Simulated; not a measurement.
# Sr3As3Na3, a composed functional: a self-consistent calculation at fixed positions

Program: an electronic-structure code (development build), plane waves with its own PAW datasets. The cell is strained, with displaced atoms. It was generated, and needn't be a real material.

## Input

Lengths are in Å, energies in eV and positions fractional. Keys for the starting density, mixing and convergence are left out.

```yaml
crystal:
  lattice:
    - [3.873418, 6.919699, -0.22115]
    - [-3.741215, 6.843372, -0.116599]
    - [-0.061229, -0.1142, 4.667049]
  atoms:
    - { symbol: Sr, position: [0.587224, 0.408224, 0.499956] }
    - { symbol: Sr, position: [0.426877, 0.995314, 0.512462] }
    - { symbol: Sr, position: [0.999051, 0.57979, 0.486839] }
    - { symbol: As, position: [0.000259, 0.998942, 0.489101] }
    - { symbol: As, position: [0.337329, 0.332285, 0.999591] }
    - { symbol: As, position: [0.662248, 0.660597, 0.00218] }
    - { symbol: Na, position: [0.228022, 0.770388, 0.032874] }
    - { symbol: Na, position: [0.756379, 0.996979, 0.001974] }
    - { symbol: Na, position: [0.008518, 0.238299, 0.999185] }
kpoints:
  mp_grid: { grid: [2, 2, 2], shift: [0, 0, 0] }
magnetization:
  spin_polarized: false
scf:
  occupations: { method: gaussian, width: 0.1017 }
hamiltonian:
  pseudopotentials: { kind: paw }
  xc: { exchange: pbesol, correlation: pbesol, exx: { coeff: 0.368 } }
basis:
  ecutwfc: 420
```

## Result

The hybrid ran on the mesh above. Its free energy and density were then corrected to a 3×3×4 mesh, by adding the change that a PBEsol run showed between the two meshes.

- Free energy: -29502.2803 eV per cell, -3278.0311 eV per atom (its zero depends on the PAW datasets)
- Valence electrons: 102
- k-points at the start of the run: 8
- Spin: not polarised

Electrons near each atom are the smooth valence density's integral over a sphere (radii in Å: Sr 1.40, As 1.40, Na 1.40). The spheres may overlap, only waves up to 11 Å⁻¹ are summed, and the values aren't ionic charges.

| Atom | Electrons |
|---|---|
| Sr 1 | 7.99 |
| Sr 2 | 7.99 |
| Sr 3 | 7.98 |
| As 4 | 14.07 |
| As 5 | 14.07 |
| As 6 | 14.06 |
| Na 7 | 8.37 |
| Na 8 | 8.36 |
| Na 9 | 8.35 |

Long-wave Fourier components of the smooth valence density, as the integral over the cell of the density times exp(-iG·r), in electrons:

| h k l | d, Å | Re | Im |
|---|---|---|---|
| 1 1 0 | 6.874 | 3.40 | 0.12 |
| 1 0 0 | 6.713 | 2.94 | 0.27 |
| 0 1 0 | 6.607 | 3.69 | -0.40 |
| 0 0 1 | 4.662 | 15.4 | -2.68 |
| 2 1 0 | 3.959 | 22.3 | -2.73 |
| 1 1 -1 | 3.948 | -11.4 | 1.78 |
| 1 0 -1 | 3.916 | -10.2 | 1.15 |
| 1 2 0 | 3.894 | 22.3 | 3.72 |
| 0 1 -1 | 3.810 | -12.7 | -0.05 |
| 0 1 1 | 3.808 | -8.90 | -0.32 |
| 1 -1 0 | 3.806 | 21.5 | 1.35 |
| 1 1 1 | 3.774 | -10.2 | -2.64 |
| 1 0 1 | 3.748 | -11.9 | -2.44 |
| 2 2 0 | 3.437 | 2.72 | -0.04 |

This state isn't known to be the ground state.
